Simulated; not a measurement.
# Sc2Ce2Si2, r2SCAN: a self-consistent calculation at fixed positions

Program: an electronic-structure code (development build), plane waves with its own PAW datasets. The cell matches entry 9008356 of the Crystallography Open Database, at 1.011 times its volume per atom.

## Input

Lengths are in Å, energies in eV and positions fractional. Keys for the starting density, mixing and convergence are left out.

```yaml
crystal:
  lattice:
    - [0.0, 4.310382, 0.0]
    - [4.310382, 0.0, 0.0]
    - [2.155191, 2.155191, -7.918258]
  atoms:
    - { symbol: Sc, position: [0.5, 0.0, 0.0] }
    - { symbol: Sc, position: [0.0, 0.5, 0.0] }
    - { symbol: Ce, position: [0.326, 0.326, 0.348] }
    - { symbol: Ce, position: [0.674, 0.674, 0.652] }
    - { symbol: Si, position: [0.124, 0.124, 0.752] }
    - { symbol: Si, position: [0.876, 0.876, 0.248] }
kpoints:
  mp_grid: { grid: [4, 4, 3], shift: [0.5, 0.5, 0.0] }
magnetization:
  spin_polarized: false
scf:
  occupations: { method: fermi_dirac }
  lower_state_search: standard
hamiltonian:
  pseudopotentials: { kind: paw }
  xc: r2scan
basis:
  ecutwfc: 500
```

## Result

- Free energy: -18742.2009 eV per cell, -3123.7001 eV per atom (its zero depends on the PAW datasets)
- Energy extrapolated to zero smearing: -18741.9265 eV per cell
- Valence electrons: 54
- k-points at the start of the run: 16
- Spin: not polarised

Electrons near each atom are the smooth valence density's integral over a sphere (radii in Å: Sc 1.40, Ce 1.40, Si 1.40). The spheres may overlap, only waves up to 11 Å⁻¹ are summed, and the values aren't ionic charges.

| Atom | Electrons |
|---|---|
| Sc 1 | 9.53 |
| Sc 2 | 9.53 |
| Ce 3 | 9.26 |
| Ce 4 | 9.26 |
| Si 5 | 3.33 |
| Si 6 | 3.33 |

Long-wave Fourier components of the smooth valence density, as its integral over the cell times exp(-iG·r), in electrons:

| h k l | d, Å | Re | Im |
|---|---|---|---|
| 0 0 1 | 7.918 | 8.18 | 0.00 |
| 0 1 0 | 4.159 | -3.38 | 0.00 |
| 0 1 1 | 4.159 | -3.38 | 0.00 |
| 1 0 0 | 4.159 | -3.38 | 0.00 |
| 1 0 1 | 4.159 | -3.38 | 0.00 |
| 0 0 2 | 3.959 | 6.90 | 0.00 |
| 0 1 2 | 3.339 | 8.43 | 0.00 |
| 0 1 -1 | 3.339 | 8.43 | 0.00 |
| 1 0 2 | 3.339 | 8.43 | 0.00 |
| 1 0 -1 | 3.339 | 8.43 | 0.00 |
| 1 1 1 | 3.048 | -1.11 | 0.00 |
| 1 -1 0 | 3.048 | -1.11 | 0.00 |
| 1 1 0 | 2.845 | -16.6 | 0.00 |
| 1 1 2 | 2.845 | -16.6 | 0.00 |

This state isn't known to be the ground state.
